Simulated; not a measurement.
# Au4Br4, r2SCAN: a self-consistent calculation at fixed positions

Program: an electronic-structure code (development build), plane waves with its own PAW datasets. The cell is strained, with displaced atoms. It was generated, and needn't be a real material.

## Input

Lengths are in Å, energies in eV and positions fractional. Keys for the starting density, mixing and convergence are left out.

```yaml
crystal:
  lattice:
    - [-3.479393, 3.55306, 4.543416]
    - [3.542905, -3.462206, 4.522906]
    - [3.414556, 3.397369, -4.475266]
  atoms:
    - { symbol: Au, position: [0.972553, 0.962892, 0.942773] }
    - { symbol: Au, position: [0.013501, 0.512232, 0.985121] }
    - { symbol: Au, position: [0.544031, 0.042089, 0.584227] }
    - { symbol: Au, position: [0.011672, 0.993169, 0.49512] }
    - { symbol: Br, position: [0.420896, 0.176627, 0.240047] }
    - { symbol: Br, position: [0.178141, 0.433935, 0.782032] }
    - { symbol: Br, position: [0.571415, 0.832829, 0.757614] }
    - { symbol: Br, position: [0.817537, 0.554684, 0.236945] }
kpoints:
  mp_grid: { grid: [3, 3, 4], shift: [0.5, 0.5, 0.0] }
magnetization:
  spin_polarized: false
scf:
  occupations: { method: fermi_dirac, width: 0.0266 }
  lower_state_search: "off"
hamiltonian:
  pseudopotentials: { kind: paw }
  xc: r2scan
basis:
  ecutwfc: 500
```

## Result

- Free energy: -63824.0427 eV per cell, -7978.0053 eV per atom (its zero depends on the PAW datasets)
- Energy extrapolated to zero smearing: -63824.0427 eV per cell
- Valence electrons: 104
- k-points at the start of the run: 19
- Spin: not polarised

Electrons near each atom are the smooth valence density's integral over a sphere (radii in Å: Au 1.40, Br 1.40). The spheres may overlap, only waves up to 11 Å⁻¹ are summed, and the values aren't ionic charges.

| Atom | Electrons |
|---|---|
| Au 1 | 17.93 |
| Au 2 | 18.25 |
| Au 3 | 18.02 |
| Au 4 | 17.81 |
| Br 5 | 6.10 |
| Br 6 | 6.85 |
| Br 7 | 6.66 |
| Br 8 | 6.18 |

Long-wave Fourier components of the smooth valence density, as its integral over the cell times exp(-iG·r), in electrons:

| h k l | d, Å | Re | Im |
|---|---|---|---|
| 1 0 0 | 5.569 | 27.9 | 4.49 |
| 0 1 0 | 5.556 | 26.7 | 0.92 |
| 1 0 -1 | 5.481 | 26.9 | -0.78 |
| 0 1 -1 | 5.462 | -27.3 | -4.61 |
| 1 -1 0 | 4.963 | -0.86 | -2.46 |
| 0 0 1 | 4.870 | 2.99 | 14.2 |
| 1 1 -1 | 4.532 | 0.10 | 5.92 |
| 1 -1 -1 | 3.478 | 11.3 | 5.00 |
| 1 -1 1 | 3.474 | -16.4 | -2.79 |
| 1 1 0 | 3.358 | -9.49 | 13.1 |
| 2 0 -1 | 3.354 | -11.2 | -1.69 |
| 0 2 -1 | 3.340 | 10.0 | -2.18 |
| 1 1 -2 | 3.279 | 12.4 | -6.08 |
| 2 -1 0 | 2.971 | 24.9 | -3.30 |

This state isn't known to be the ground state.
